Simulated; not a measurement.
# Nd3, r2SCAN +U: a self-consistent calculation at fixed positions

Program: an electronic-structure code (development build), plane waves with its own PAW datasets. The cell is a crystal's, with a point defect. It was generated, and needn't be a real material.

## Input

Lengths are in Å, energies in eV and positions fractional. Keys for the starting density, mixing and convergence are left out.

```yaml
crystal:
  lattice:
    - [4.853353, -0.004272, -0.004221]
    - [-0.004272, 4.858846, -0.00037]
    - [-0.004221, -0.00037, 4.849436]
  atoms:
    - { symbol: Nd, position: [0.009592, 0.459557, 0.469049] }
    - { symbol: Nd, position: [0.500416, 0.002692, 0.501287] }
    - { symbol: Nd, position: [0.515471, 0.518383, 0.013597] }
kpoints:
  mp_grid: { grid: [4, 4, 4], shift: [0.5, 0.0, 0.0] }
magnetization:
  spin_polarized: false
scf:
  occupations: { method: fermi_dirac }
hamiltonian:
  pseudopotentials: { kind: paw }
  xc: r2scan
  hubbard:
    projectors: all-electron-ortho-atomic
    sites: [{ species: Nd, l: f, u_eff: 4.87 }]
basis:
  ecutwfc: 500
```

## Result

- Free energy: -22020.3302 eV per cell, -7340.1101 eV per atom (its zero depends on the PAW datasets)
- Energy extrapolated to zero smearing: -22020.1855 eV per cell
- Valence electrons: 42
- k-points at the start of the run: 32
- Spin: not polarised

Electrons near each atom are the smooth valence density's integral over a sphere (radii in Å: Nd 1.40). The spheres may overlap, only waves up to 11 Å⁻¹ are summed, and the values aren't ionic charges.

| Atom | Electrons |
|---|---|
| Nd 1 | 11.69 |
| Nd 2 | 11.69 |
| Nd 3 | 11.68 |

Eigenvalues of the Hubbard occupation matrices (for one spin):

- Nd 1 4f: 0.00 0.00 0.00 0.00 0.00 0.82 0.95
- Nd 2 4f: 0.00 0.00 0.00 0.00 0.00 0.83 0.95
- Nd 3 4f: 0.00 0.00 0.00 0.00 0.00 0.82 0.96

Long-wave Fourier components of the smooth valence density, as its integral over the cell times exp(-iG·r), in electrons:

| h k l | d, Å | Re | Im |
|---|---|---|---|
| 0 1 0 | 4.859 | -9.68 | -1.55 |
| 1 0 0 | 4.853 | -10.0 | 0.40 |
| 0 0 1 | 4.849 | -9.91 | -2.74 |
| 1 -1 0 | 3.437 | -7.08 | 2.36 |
| 1 0 -1 | 3.433 | -7.23 | 2.02 |
| 0 1 -1 | 3.433 | -7.48 | 0.75 |
| 0 1 1 | 3.432 | -8.05 | 5.04 |
| 1 1 0 | 3.431 | -7.49 | -2.92 |
| 1 0 1 | 3.428 | -7.23 | 0.28 |
| 1 -1 -1 | 2.805 | 17.4 | -2.21 |
| 1 -1 1 | 2.803 | 18.1 | -1.07 |
| 1 1 -1 | 2.803 | 18.1 | -0.83 |
| 1 1 1 | 2.799 | 17.5 | 0.36 |
| 0 2 0 | 2.429 | 13.9 | 1.11 |

This state isn't known to be the ground state.
